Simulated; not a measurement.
# Ir3PrB2, PBE: a self-consistent calculation at fixed positions

Program: an electronic-structure code (development build), plane waves with its own PAW datasets. The cell is a slab in vacuum. It was generated, and needn't be a real material.

## Input

Lengths are in Å, energies in eV and positions fractional. Keys for the starting density, mixing and convergence are left out.

```yaml
crystal:
  lattice:
    - [3.160702, 0.0, 0.0]
    - [0.017722, -5.523796, 0.0]
    - [0.0, 0.0, 20.30049729]
  atoms:
    - { symbol: Ir, position: [0.474544, 0.642672, 0.45248658] }
    - { symbol: Ir, position: [0.528225, 0.160186, 0.45187361] }
    - { symbol: Ir, position: [0.398073, 0.875864, 0.57576278] }
    - { symbol: Pr, position: [0.970772, 0.327954, 0.58129105] }
    - { symbol: B, position: [0.89966, 0.421021, 0.41870896] }
    - { symbol: B, position: [0.998626, 0.893883, 0.48838652] }
kpoints:
  mp_grid: { grid: [6, 3, 1], shift: [0.0, 0.0, 0.0] }
magnetization:
  spin_polarized: false
scf:
  occupations: { method: fermi_dirac }
  lower_state_search: "off"
hamiltonian:
  pseudopotentials: { kind: paw }
  xc: pbe
efield:
  axis: 3
  dipole_correction: true
basis:
  ecutwfc: 420
```

## Result

- Free energy: -43049.9456 eV per cell, -7174.9909 eV per atom (its zero depends on the PAW datasets)
- Energy extrapolated to zero smearing: -43049.6915 eV per cell
- Valence electrons: 70
- k-points at the start of the run: 10
- Spin: not polarised

Electrons near each atom are the smooth valence density's integral over a sphere (radii in Å: Ir 1.40, Pr 1.40, B 1.15). The spheres may overlap, only waves up to 11 Å⁻¹ are summed, and the values aren't ionic charges.

| Atom | Electrons |
|---|---|
| Ir 1 | 16.23 |
| Ir 2 | 16.10 |
| Ir 3 | 15.83 |
| Pr 4 | 10.49 |
| B 5 | 3.11 |
| B 6 | 2.95 |

Long-wave Fourier components of the smooth valence density, as the integral over the cell of the density times exp(-iG·r), in electrons:

| h k l | d, Å | Re | Im |
|---|---|---|---|
| 0 0 1 | 20.300 | -63.6 | 2.28 |
| 0 0 2 | 10.150 | 46.4 | -2.25 |
| 0 0 3 | 6.767 | -24.0 | -1.08 |
| 0 1 0 | 5.524 | 4.28 | 1.05 |
| 0 1 1 | 5.330 | -5.22 | 2.57 |
| 0 1 -1 | 5.330 | -2.65 | -4.89 |
| 0 0 4 | 5.075 | 2.43 | 6.98 |
| 0 1 2 | 4.852 | 5.34 | -5.04 |
| 0 1 -2 | 4.852 | 0.63 | 7.83 |
| 0 1 3 | 4.279 | -4.68 | 5.97 |
| 0 1 -3 | 4.279 | 1.40 | -9.02 |
| 0 0 5 | 4.060 | 13.7 | -13.5 |
| 0 1 4 | 3.737 | 3.39 | -5.53 |
| 0 1 -4 | 3.737 | -3.04 | 8.20 |

This state isn't known to be the ground state. Spin polarisation was switched off, and a magnetic state may lie much lower.
